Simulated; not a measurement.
# SnNbRh, a composed functional: a self-consistent calculation at fixed positions

Program: an electronic-structure code (development build), plane waves with its own PAW datasets. The cell is a slab in vacuum. It was generated, and needn't be a real material.

## Input

Lengths are in Å, energies in eV and positions fractional. Keys for the starting density, mixing and convergence are left out.

```yaml
crystal:
  lattice:
    - [4.258296, 0.0, 0.0]
    - [-2.342402, -3.777605, 0.0]
    - [0.0, 0.0, 19.62216851]
  atoms:
    - { symbol: Sn, position: [0.374537, 0.529954, 0.56681648] }
    - { symbol: Nb, position: [0.727429, 0.188952, 0.52445364] }
    - { symbol: Rh, position: [0.459916, 0.541533, 0.43318352] }
kpoints:
  mp_grid: { grid: [5, 5, 1], shift: [0.5, 0.5, 0.0] }
magnetization:
  spin_polarized: false
scf:
  occupations: { method: fermi_dirac, width: 0.0201 }
  lower_state_search: "off"
hamiltonian:
  pseudopotentials: { kind: paw }
  xc: { exchange: { slater: 0.82, rpbe: 0.18 }, correlation: lda }
efield:
  axis: 3
  dipole_correction: true
basis:
  ecutwfc: 420
```

## Result

- Free energy: -16694.9532 eV per cell, -5564.9844 eV per atom (its zero depends on the PAW datasets)
- Energy extrapolated to zero smearing: -16694.9531 eV per cell
- Valence electrons: 44
- k-points at the start of the run: 13
- Spin: not polarised

Electrons near each atom are the smooth valence density's integral over a sphere (radii in Å: Sn 1.40, Nb 1.40, Rh 1.40). The spheres may overlap, only waves up to 11 Å⁻¹ are summed, and the values aren't ionic charges.

| Atom | Electrons |
|---|---|
| Sn 1 | 12.65 |
| Nb 2 | 11.23 |
| Rh 3 | 15.90 |

Long-wave Fourier components of the smooth valence density, as its integral over the cell times exp(-iG·r), in electrons:

| h k l | d, Å | Re | Im |
|---|---|---|---|
| 0 0 1 | 19.622 | -40.5 | 0.74 |
| 0 0 2 | 9.811 | 31.2 | -1.40 |
| 0 0 3 | 6.541 | -18.5 | 1.99 |
| 0 0 4 | 4.905 | 5.46 | -2.61 |
| 0 0 5 | 3.924 | 5.22 | 3.34 |
| 1 -1 0 | 3.798 | 8.29 | 16.2 |
| 0 1 0 | 3.778 | -18.5 | -2.66 |
| 1 -1 1 | 3.729 | -8.00 | -18.2 |
| 1 -1 -1 | 3.729 | -5.88 | -11.4 |
| 0 1 1 | 3.709 | 18.2 | 4.43 |
| 0 1 -1 | 3.709 | 14.8 | 1.45 |
| 1 0 0 | 3.619 | -19.5 | -1.78 |
| 1 0 1 | 3.559 | 18.0 | 2.96 |
| 1 0 -1 | 3.559 | 17.5 | -0.83 |

This state isn't known to be the ground state.
